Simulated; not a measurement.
# S6Rb4, a composed functional: a self-consistent calculation at fixed positions

Program: an electronic-structure code (development build), plane waves with its own PAW datasets. The cell is strained, with displaced atoms. It was generated, and needn't be a real material.

## Input

Lengths are in Å, energies in eV and positions fractional. Keys for the starting density, mixing and convergence are left out.

```yaml
crystal:
  lattice:
    - [3.662344, 5.04579, 0.043055]
    - [3.685301, -5.062414, -0.037592]
    - [-0.00565, -0.06039, -7.654419]
  atoms:
    - { symbol: S, position: [0.066725, 0.386794, 0.152818] }
    - { symbol: S, position: [0.940237, 0.612769, 0.646847] }
    - { symbol: S, position: [0.615821, 0.931588, 0.149803] }
    - { symbol: S, position: [0.381923, 0.05344, 0.654054] }
    - { symbol: Rb, position: [0.569358, 0.424042, 0.31332] }
    - { symbol: Rb, position: [0.434812, 0.568411, 0.814552] }
    - { symbol: Rb, position: [0.106626, 0.893356, 0.041597] }
    - { symbol: Rb, position: [0.895121, 0.1083, 0.539421] }
    - { symbol: S, position: [0.791262, 0.202326, 0.998814] }
    - { symbol: S, position: [0.196766, 0.782899, 0.500497] }
kpoints:
  mp_grid: { grid: [3, 3, 3], shift: [0.5, 0.5, 0.5] }
magnetization:
  spin_polarized: false
scf:
  occupations: { method: gaussian, width: 0.0292 }
  lower_state_search: "off"
hamiltonian:
  pseudopotentials: { kind: paw }
  xc: { exchange: r2scan, correlation: pbe }
basis:
  ecutwfc: 500
```

## Result

- Free energy: -18555.2981 eV per cell, -1855.5298 eV per atom (its zero depends on the PAW datasets)
- Energy extrapolated to zero smearing: -18555.2981 eV per cell
- Valence electrons: 72
- k-points at the start of the run: 14
- Spin: not polarised

Electrons near each atom are the smooth valence density's integral over a sphere (radii in Å: S 1.32, Rb 1.40). The spheres may overlap, only waves up to 11 Å⁻¹ are summed, and the values aren't ionic charges.

| Atom | Electrons |
|---|---|
| S 1 | 5.42 |
| S 2 | 5.57 |
| S 3 | 5.46 |
| S 4 | 5.43 |
| Rb 5 | 7.48 |
| Rb 6 | 7.48 |
| Rb 7 | 7.51 |
| Rb 8 | 7.51 |
| S 9 | 5.53 |
| S 10 | 5.65 |

Long-wave Fourier components of the smooth valence density, as its integral over the cell times exp(-iG·r), in electrons:

| h k l | d, Å | Re | Im |
|---|---|---|---|
| 0 0 1 | 7.654 | -0.02 | -0.11 |
| 0 1 0 | 5.956 | 2.55 | 0.18 |
| 1 0 0 | 5.930 | 2.96 | -0.06 |
| 1 -1 0 | 5.054 | -4.41 | 0.01 |
| 0 1 1 | 4.719 | -4.58 | 0.27 |
| 1 0 -1 | 4.712 | -5.48 | 0.06 |
| 0 1 -1 | 4.682 | 5.36 | 0.08 |
| 1 0 1 | 4.664 | 4.08 | -0.26 |
| 1 -1 -1 | 4.248 | -0.12 | 5.18 |
| 1 -1 1 | 4.187 | 1.02 | 4.85 |
| 0 0 2 | 3.827 | 4.32 | -11.4 |
| 1 1 0 | 3.674 | 14.0 | 0.34 |
| 1 1 -1 | 3.314 | -0.52 | -0.28 |
| 1 1 1 | 3.310 | 0.51 | -0.06 |

This state isn't known to be the ground state.
